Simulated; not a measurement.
# BeCrF6, r2SCAN +U: a self-consistent calculation at fixed positions

Program: an electronic-structure code (development build), plane waves with its own PAW datasets. The cell is a known structure type with other elements put in, at an estimated volume. It was generated, and needn't be a real material.

## Input

Lengths are in Å, energies in eV and positions fractional. Keys for the starting density, mixing and convergence are left out.

```yaml
crystal:
  lattice:
    - [0.0, 5.305962, 0.0]
    - [5.305962, 0.0, 0.0]
    - [2.652981, 2.652981, -4.047805]
  atoms:
    - { symbol: Be, position: [0.0, 0.0, 0.0] }
    - { symbol: Cr, position: [0.5, 0.5, 0.0] }
    - { symbol: F, position: [0.244, 0.244, 0.0] }
    - { symbol: F, position: [0.244, 0.756, 0.0] }
    - { symbol: F, position: [0.756, 0.756, 0.0] }
    - { symbol: F, position: [0.756, 0.244, 0.0] }
    - { symbol: F, position: [0.216, 0.216, 0.568] }
    - { symbol: F, position: [0.784, 0.784, 0.432] }
kpoints:
  mp_grid: { grid: [4, 4, 5], shift: [0.0, 0.0, 0.0] }
magnetization:
  spin_polarized: false
scf:
  occupations: { method: cold, width: 0.0298 }
  lower_state_search: "off"
hamiltonian:
  pseudopotentials: { kind: paw }
  xc: r2scan
  hubbard:
    projectors: all-electron-ortho-atomic
    sites: [{ species: Cr, l: d, u_eff: 5.27 }]
basis:
  ecutwfc: 500
```

## Result

- Free energy: -8331.5516 eV per cell, -1041.4439 eV per atom (its zero depends on the PAW datasets)
- Energy extrapolated to zero smearing: -8331.5516 eV per cell
- Valence electrons: 58
- k-points at the start of the run: 27
- Spin: not polarised

Electrons near each atom are the smooth valence density's integral over a sphere (radii in Å: Be 1.31, Cr 1.40, F 0.96). The spheres may overlap, only waves up to 11 Å⁻¹ are summed, and the values aren't ionic charges.

| Atom | Electrons |
|---|---|
| Be 1 | 2.91 |
| Cr 2 | 13.24 |
| F 3 | 6.69 |
| F 4 | 6.72 |
| F 5 | 6.69 |
| F 6 | 6.72 |
| F 7 | 6.69 |
| F 8 | 6.69 |

Eigenvalues of the Hubbard occupation matrices (for one spin):

- Cr 2 3d: 0.18 0.19 0.21 0.35 0.97

Long-wave Fourier components of the smooth valence density, as its integral over the cell times exp(-iG·r), in electrons:

| h k l | d, Å | Re | Im |
|---|---|---|---|
| 0 1 0 | 4.438 | -6.37 | 0.00 |
| 0 1 1 | 4.438 | -6.37 | 0.00 |
| 1 0 0 | 4.438 | -6.37 | 0.00 |
| 1 0 1 | 4.438 | -6.37 | 0.00 |
| 0 0 1 | 4.048 | 24.2 | 0.00 |
| 1 1 1 | 3.752 | 22.9 | 0.00 |
| 1 -1 0 | 3.752 | 22.5 | 0.00 |
| 1 1 0 | 2.752 | -0.71 | 0.00 |
| 1 1 2 | 2.752 | -0.71 | 0.00 |
| 1 -1 1 | 2.752 | -0.92 | 0.00 |
| 1 -1 -1 | 2.752 | -0.92 | 0.00 |
| 0 2 1 | 2.653 | -1.64 | 0.00 |
| 2 0 1 | 2.653 | -1.64 | 0.00 |
| 0 1 2 | 2.405 | -12.6 | 0.00 |

A later search on this cell and these settings reached a state 13 meV per atom lower, so the state above isn't the ground state.
